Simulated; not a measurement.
# Rb2Ga14, PBE: a self-consistent calculation at fixed positions

Program: an electronic-structure code (development build), plane waves with its own PAW datasets. The cell matches entry 2106106 of the Crystallography Open Database, at 0.985 times its volume per atom.

## Input

Lengths are in Å, energies in eV and positions fractional. Keys for the starting density, mixing and convergence are left out.

```yaml
crystal:
  lattice:
    - [6.568356, 0.0, 0.0]
    - [-3.284178, 5.688364, 0.0]
    - [-3.284178, 1.896118, 9.473476]
  atoms:
    - { symbol: Rb, position: [0.1947, 0.8053, 0.5841] }
    - { symbol: Rb, position: [0.8053, 0.1947, 0.4159] }
    - { symbol: Ga, position: [0.1826, 0.8174, 0.9441] }
    - { symbol: Ga, position: [0.1826, 0.4211, 0.9441] }
    - { symbol: Ga, position: [0.5789, 0.8174, 0.9441] }
    - { symbol: Ga, position: [0.8174, 0.1826, 0.0559] }
    - { symbol: Ga, position: [0.4211, 0.1826, 0.0559] }
    - { symbol: Ga, position: [0.8174, 0.5789, 0.0559] }
    - { symbol: Ga, position: [0.456, 0.544, 0.368] }
    - { symbol: Ga, position: [0.544, 0.456, 0.632] }
    - { symbol: Ga, position: [0.2169, 0.7831, 0.2318] }
    - { symbol: Ga, position: [0.2169, 0.202, 0.2318] }
    - { symbol: Ga, position: [0.798, 0.7831, 0.2318] }
    - { symbol: Ga, position: [0.7831, 0.2169, 0.7682] }
    - { symbol: Ga, position: [0.202, 0.2169, 0.7682] }
    - { symbol: Ga, position: [0.7831, 0.798, 0.7682] }
kpoints:
  mp_grid: { grid: [3, 3, 2], shift: [0.0, 0.0, 0.0] }
magnetization:
  spin_polarized: false
scf:
  occupations: { method: fermi_dirac }
  lower_state_search: "off"
hamiltonian:
  pseudopotentials: { kind: paw }
  xc: pbe
basis:
  ecutwfc: 420
```

## Result

- Free energy: -59498.6706 eV per cell, -3718.6669 eV per atom (its zero depends on the PAW datasets)
- Energy extrapolated to zero smearing: -59498.6370 eV per cell
- Valence electrons: 200
- k-points at the start of the run: 8
- Spin: not polarised

Electrons near each atom are the smooth valence density's integral over a sphere (radii in Å: Rb 1.40, Ga 1.40). The spheres may overlap, only waves up to 11 Å⁻¹ are summed, and the values aren't ionic charges.

| Atom | Electrons |
|---|---|
| Rb 1 | 7.51 |
| Rb 2 | 7.51 |
| Ga 3 | 12.25 |
| Ga 4 | 12.25 |
| Ga 5 | 12.25 |
| Ga 6 | 12.25 |
| Ga 7 | 12.25 |
| Ga 8 | 12.25 |
| Ga 9 | 12.14 |
| Ga 10 | 12.14 |
| Ga 11 | 12.06 |
| Ga 12 | 12.06 |
| Ga 13 | 12.06 |
| Ga 14 | 12.06 |
| Ga 15 | 12.06 |
| Ga 16 | 12.06 |

Long-wave Fourier components of the smooth valence density, as its integral over the cell times exp(-iG·r), in electrons:

| h k l | d, Å | Re | Im |
|---|---|---|---|
| 0 0 1 | 9.473 | 47.7 | 0.00 |
| 1 0 0 | 5.578 | -2.55 | 0.00 |
| 0 1 0 | 5.578 | -2.55 | 0.00 |
| 1 -1 -1 | 5.578 | -2.55 | 0.00 |
| 0 1 1 | 5.281 | 21.8 | 0.00 |
| 1 0 -1 | 5.281 | 21.8 | 0.00 |
| 1 -1 0 | 5.281 | 21.8 | 0.00 |
| 0 0 2 | 4.737 | -9.90 | 0.00 |
| 0 1 -1 | 4.441 | 0.98 | 0.00 |
| 1 0 1 | 4.441 | 0.98 | 0.00 |
| 1 -1 -2 | 4.441 | 0.97 | 0.00 |
| 1 0 -2 | 4.021 | -21.7 | 0.00 |
| 1 -1 1 | 4.021 | -21.7 | 0.00 |
| 0 1 2 | 4.021 | -21.7 | 0.00 |

This state isn't known to be the ground state.
